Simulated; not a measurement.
# Tl6I2F2, a composed functional: a self-consistent calculation at fixed positions

Program: an electronic-structure code (development build), plane waves with its own PAW datasets. The cell is a slab in vacuum. It was generated, and needn't be a real material.

## Input

Lengths are in Å, energies in eV and positions fractional. Keys for the starting density, mixing and convergence are left out.

```yaml
crystal:
  lattice:
    - [7.209415, 0.0, 0.0]
    - [3.625834, -6.275323, 0.0]
    - [0.0, 0.0, 17.703623]
  atoms:
    - { symbol: Tl, position: [0.193773, 0.154689, 0.226626] }
    - { symbol: Tl, position: [0.333117, 0.829397, 0.063215] }
    - { symbol: Tl, position: [0.177001, 0.660201, 0.224219] }
    - { symbol: Tl, position: [0.816578, 0.854786, 0.043059] }
    - { symbol: Tl, position: [0.667529, 0.157066, 0.242141] }
    - { symbol: Tl, position: [0.818563, 0.35075, 0.036447] }
    - { symbol: I, position: [0.66684, 0.641084, 0.218622] }
    - { symbol: I, position: [0.339769, 0.343655, 0.044525] }
    - { symbol: F, position: [0.979718, 0.033057, 0.132655] }
    - { symbol: F, position: [0.996705, 0.000769, 0.319991] }
kpoints:
  mp_grid: { grid: [3, 3, 1], shift: [0.0, 0.0, 0.0] }
magnetization:
  spin_polarized: false
scf:
  occupations: { method: gaussian, width: 0.015 }
  lower_state_search: "off"
hamiltonian:
  pseudopotentials: { kind: paw }
  xc: { exchange: { pbe: 0.22, rpbe: 0.78 }, correlation: pbe }
basis:
  ecutwfc: 420
```

## Result

- Free energy: -85396.9899 eV per cell, -8539.6990 eV per atom (its zero depends on the PAW datasets)
- Energy extrapolated to zero smearing: -85396.9886 eV per cell
- Valence electrons: 126
- k-points at the start of the run: 5
- Spin: not polarised

Electrons near each atom are the smooth valence density's integral over a sphere (radii in Å: Tl 1.40, I 1.40, F 0.96). The spheres may overlap, only waves up to 11 Å⁻¹ are summed, and the values aren't ionic charges.

| Atom | Electrons |
|---|---|
| Tl 1 | 11.15 |
| Tl 2 | 11.19 |
| Tl 3 | 11.15 |
| Tl 4 | 11.17 |
| Tl 5 | 11.15 |
| Tl 6 | 11.16 |
| I 7 | 15.07 |
| I 8 | 15.07 |
| F 9 | 6.65 |
| F 10 | 6.62 |

Long-wave Fourier components of the smooth valence density, as its integral over the cell times exp(-iG·r), in electrons:

| h k l | d, Å | Re | Im |
|---|---|---|---|
| 0 0 1 | 17.704 | 61.9 | -81.5 |
| 0 0 2 | 8.852 | -11.4 | -44.3 |
| 0 1 0 | 6.275 | 7.45 | -1.67 |
| 1 1 0 | 6.261 | 12.2 | 0.17 |
| 1 0 0 | 6.242 | 4.81 | 1.14 |
| 0 1 1 | 5.915 | -1.06 | -10.3 |
| 0 1 -1 | 5.915 | -5.03 | 5.82 |
| 1 1 1 | 5.902 | -2.94 | -8.34 |
| 1 1 -1 | 5.902 | 3.62 | 12.4 |
| 0 0 3 | 5.901 | 11.3 | 3.99 |
| 1 0 1 | 5.887 | -1.95 | -5.94 |
| 1 0 -1 | 5.887 | -3.70 | 3.65 |
| 0 1 2 | 5.119 | -2.66 | -3.73 |
| 0 1 -2 | 5.119 | -8.71 | -7.42 |

This state isn't known to be the ground state.
